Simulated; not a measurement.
# O8Pr2Cu2, r2SCAN: a self-consistent calculation at fixed positions

Program: an electronic-structure code (development build), plane waves with its own PAW datasets. The cell is a known structure type with other elements put in, at an estimated volume. It was generated, and needn't be a real material.

## Input

Lengths are in Å, energies in eV and positions fractional. Keys for the starting density, mixing and convergence are left out.

```yaml
crystal:
  lattice:
    - [-3.65607424, 3.65607424, 3.21534149]
    - [3.65607424, -3.65607424, 3.21534149]
    - [3.65607424, 3.65607424, -3.21534149]
  atoms:
    - { symbol: O, position: [0.54, 0.35, 0.19] }
    - { symbol: O, position: [0.1, 0.41, 0.31] }
    - { symbol: O, position: [0.16, 0.35, 0.81] }
    - { symbol: O, position: [0.1, 0.79, 0.69] }
    - { symbol: O, position: [0.21, 0.9, 0.31] }
    - { symbol: O, position: [0.65, 0.46, 0.81] }
    - { symbol: O, position: [0.59, 0.9, 0.69] }
    - { symbol: O, position: [0.65, 0.84, 0.19] }
    - { symbol: Pr, position: [0.0, 0.0, 0.0] }
    - { symbol: Pr, position: [0.75, 0.25, 0.5] }
    - { symbol: Cu, position: [0.5, 0.5, 0.0] }
    - { symbol: Cu, position: [0.25, 0.75, 0.5] }
kpoints:
  mp_grid: { grid: [4, 4, 4], shift: [0.5, 0.5, 0.5] }
magnetization:
  spin_polarized: false
scf:
  occupations: { method: fermi_dirac, width: 0.0201 }
  lower_state_search: standard
hamiltonian:
  pseudopotentials: { kind: paw }
  xc: r2scan
basis:
  ecutwfc: 500
```

## Result

- Free energy: -31701.5610 eV per cell, -2641.7967 eV per atom (its zero depends on the PAW datasets)
- Energy extrapolated to zero smearing: -31701.5485 eV per cell
- Valence electrons: 112
- k-points at the start of the run: 11
- Spin: not polarised

Electrons near each atom are the smooth valence density's integral over a sphere (radii in Å: O 0.95, Pr 1.40, Cu 1.40). The spheres may overlap, only waves up to 11 Å⁻¹ are summed, and the values aren't ionic charges.

| Atom | Electrons |
|---|---|
| O 1 | 5.65 |
| O 2 | 5.65 |
| O 3 | 5.65 |
| O 4 | 5.65 |
| O 5 | 5.65 |
| O 6 | 5.65 |
| O 7 | 5.65 |
| O 8 | 5.65 |
| Pr 9 | 10.22 |
| Pr 10 | 10.22 |
| Cu 11 | 21.26 |
| Cu 12 | 21.26 |

Long-wave Fourier components of the smooth valence density, as its integral over the cell times exp(-iG·r), in electrons:

| h k l | d, Å | Re | Im |
|---|---|---|---|
| 0 1 0 | 4.829 | -11.0 | 11.0 |
| 0 1 -1 | 4.829 | -11.0 | -11.0 |
| 1 0 0 | 4.829 | -11.0 | -11.0 |
| 1 0 -1 | 4.829 | -11.0 | 11.0 |
| 1 -1 1 | 3.656 | 49.8 | 0.00 |
| 1 -1 -1 | 3.656 | 49.8 | 0.00 |
| 0 1 1 | 2.915 | -14.7 | -14.7 |
| 0 1 -2 | 2.915 | -14.7 | 14.7 |
| 1 0 1 | 2.915 | -14.7 | 14.7 |
| 1 0 -2 | 2.915 | -14.7 | -14.7 |
| 1 -2 0 | 2.915 | -14.7 | 14.7 |
| 1 -2 1 | 2.915 | -14.7 | -14.7 |
| 2 -1 0 | 2.915 | -14.7 | 14.7 |
| 2 -1 -1 | 2.915 | -14.7 | -14.7 |

This state isn't known to be the ground state.
